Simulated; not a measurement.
# I3CsSi, BLYP: a self-consistent calculation at fixed positions

Program: an electronic-structure code (development build), plane waves with its own PAW datasets. The cell is a known structure type with other elements put in, then strained and with its atoms displaced. It was generated, and needn't be a real material.

## Input

Lengths are in Å, energies in eV and positions fractional. Keys for the starting density, mixing and convergence are left out.

```yaml
crystal:
  lattice:
    - [4.229672, 2.439104, 3.565119]
    - [-4.204726, 2.380592, 3.575561]
    - [-0.038201, -4.914691, 3.635142]
  atoms:
    - { symbol: I, position: [0.50466, 0.00092, 0.49341] }
    - { symbol: I, position: [0.490634, 0.494784, 0.996504] }
    - { symbol: I, position: [0.979856, 0.498963, 0.504671] }
    - { symbol: Cs, position: [0.017348, 0.016466, 0.999453] }
    - { symbol: Si, position: [0.565663, 0.540645, 0.516848] }
kpoints:
  mp_grid: { grid: [3, 3, 3], shift: [0.5, 0.5, 0.0] }
magnetization:
  spin_polarized: false
scf:
  occupations: { method: cold, width: 0.2973 }
  lower_state_search: "off"
hamiltonian:
  pseudopotentials: { kind: paw }
  xc: blyp
basis:
  ecutwfc: 420
```

## Result

- Free energy: -28924.5602 eV per cell, -5784.9120 eV per atom (its zero depends on the PAW datasets)
- Energy extrapolated to zero smearing: -28924.5602 eV per cell
- Valence electrons: 64
- k-points at the start of the run: 14
- Spin: not polarised

Electrons near each atom are the smooth valence density's integral over a sphere (radii in Å: I 1.40, Cs 1.40, Si 1.40). The spheres may overlap, only waves up to 11 Å⁻¹ are summed, and the values aren't ionic charges.

| Atom | Electrons |
|---|---|
| I 1 | 15.10 |
| I 2 | 15.08 |
| I 3 | 15.15 |
| Cs 4 | 6.66 |
| Si 5 | 2.90 |

Long-wave Fourier components of the smooth valence density, as its integral over the cell times exp(-iG·r), in electrons:

| h k l | d, Å | Re | Im |
|---|---|---|---|
| 0 0 1 | 6.107 | -10.9 | 0.46 |
| 1 0 0 | 6.043 | -11.0 | 1.81 |
| 0 1 0 | 6.005 | -10.9 | -0.64 |
| 0 1 1 | 4.368 | -6.11 | -2.71 |
| 1 0 1 | 4.341 | -6.12 | -3.68 |
| 1 1 0 | 4.303 | -6.37 | -2.37 |
| 1 0 -1 | 4.251 | -5.97 | -4.53 |
| 1 -1 0 | 4.217 | -5.93 | -1.22 |
| 0 1 -1 | 4.200 | -6.08 | 0.11 |
| 1 1 1 | 3.591 | 37.6 | 2.80 |
| 1 -1 -1 | 3.491 | 36.5 | 1.04 |
| 1 -1 1 | 3.449 | 36.3 | 2.12 |
| 1 1 -1 | 3.448 | 36.2 | 1.67 |
| 0 0 2 | 3.054 | 34.9 | 0.52 |

This state isn't known to be the ground state.
